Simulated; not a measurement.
# Cs2MoCl4, a composed functional: a self-consistent calculation at fixed positions

Program: an electronic-structure code (development build), plane waves with its own PAW datasets. The cell is a known structure type with other elements put in, at an estimated volume. It was generated, and needn't be a real material.

## Input

Lengths are in Å, energies in eV and positions fractional. Keys for the starting density, mixing and convergence are left out.

```yaml
crystal:
  lattice:
    - [0.0, 5.231948, 0.0]
    - [5.231948, 0.0, 0.0]
    - [2.615974, 2.615974, -8.022423]
  atoms:
    - { symbol: Cs, position: [0.362, 0.362, 0.276] }
    - { symbol: Cs, position: [0.638, 0.638, 0.724] }
    - { symbol: Mo, position: [0.0, 0.0, 0.0] }
    - { symbol: Cl, position: [0.6544, 0.1544, 0.6912] }
    - { symbol: Cl, position: [0.1544, 0.6544, 0.6912] }
    - { symbol: Cl, position: [0.3456, 0.8456, 0.3088] }
    - { symbol: Cl, position: [0.8456, 0.3456, 0.3088] }
kpoints:
  mp_grid: { grid: [4, 4, 3], shift: [0.5, 0.5, 0.5] }
magnetization:
  spin_polarized: false
scf:
  occupations: { method: cold, width: 0.2828 }
  lower_state_search: "off"
hamiltonian:
  pseudopotentials: { kind: paw }
  xc: { exchange: rpbe, correlation: lda }
basis:
  ecutwfc: 420
```

## Result

- Free energy: -20896.4495 eV per cell, -2985.2071 eV per atom (its zero depends on the PAW datasets)
- Energy extrapolated to zero smearing: -20896.4473 eV per cell
- Valence electrons: 60
- k-points at the start of the run: 16
- Spin: not polarised

Electrons near each atom are the smooth valence density's integral over a sphere (radii in Å: Cs 1.40, Mo 1.40, Cl 1.28). The spheres may overlap, only waves up to 11 Å⁻¹ are summed, and the values aren't ionic charges.

| Atom | Electrons |
|---|---|
| Cs 1 | 6.96 |
| Cs 2 | 6.96 |
| Mo 3 | 12.04 |
| Cl 4 | 6.33 |
| Cl 5 | 6.33 |
| Cl 6 | 6.33 |
| Cl 7 | 6.33 |

Long-wave Fourier components of the smooth valence density, as its integral over the cell times exp(-iG·r), in electrons:

| h k l | d, Å | Re | Im |
|---|---|---|---|
| 0 0 1 | 8.022 | 0.74 | 0.00 |
| 0 1 0 | 4.974 | 3.22 | 0.00 |
| 0 1 1 | 4.974 | 3.22 | 0.00 |
| 1 0 0 | 4.974 | 3.22 | 0.00 |
| 1 0 1 | 4.974 | 3.22 | 0.00 |
| 0 0 2 | 4.011 | -14.0 | 0.00 |
| 0 1 2 | 3.740 | 16.7 | 0.00 |
| 0 1 -1 | 3.740 | 16.7 | 0.00 |
| 1 0 2 | 3.740 | 16.7 | 0.00 |
| 1 0 -1 | 3.740 | 16.7 | 0.00 |
| 1 1 1 | 3.700 | -0.47 | 0.00 |
| 1 -1 0 | 3.700 | -0.47 | 0.00 |
| 1 1 0 | 3.360 | 13.2 | 0.00 |
| 1 1 2 | 3.360 | 13.2 | 0.00 |

This state isn't known to be the ground state.
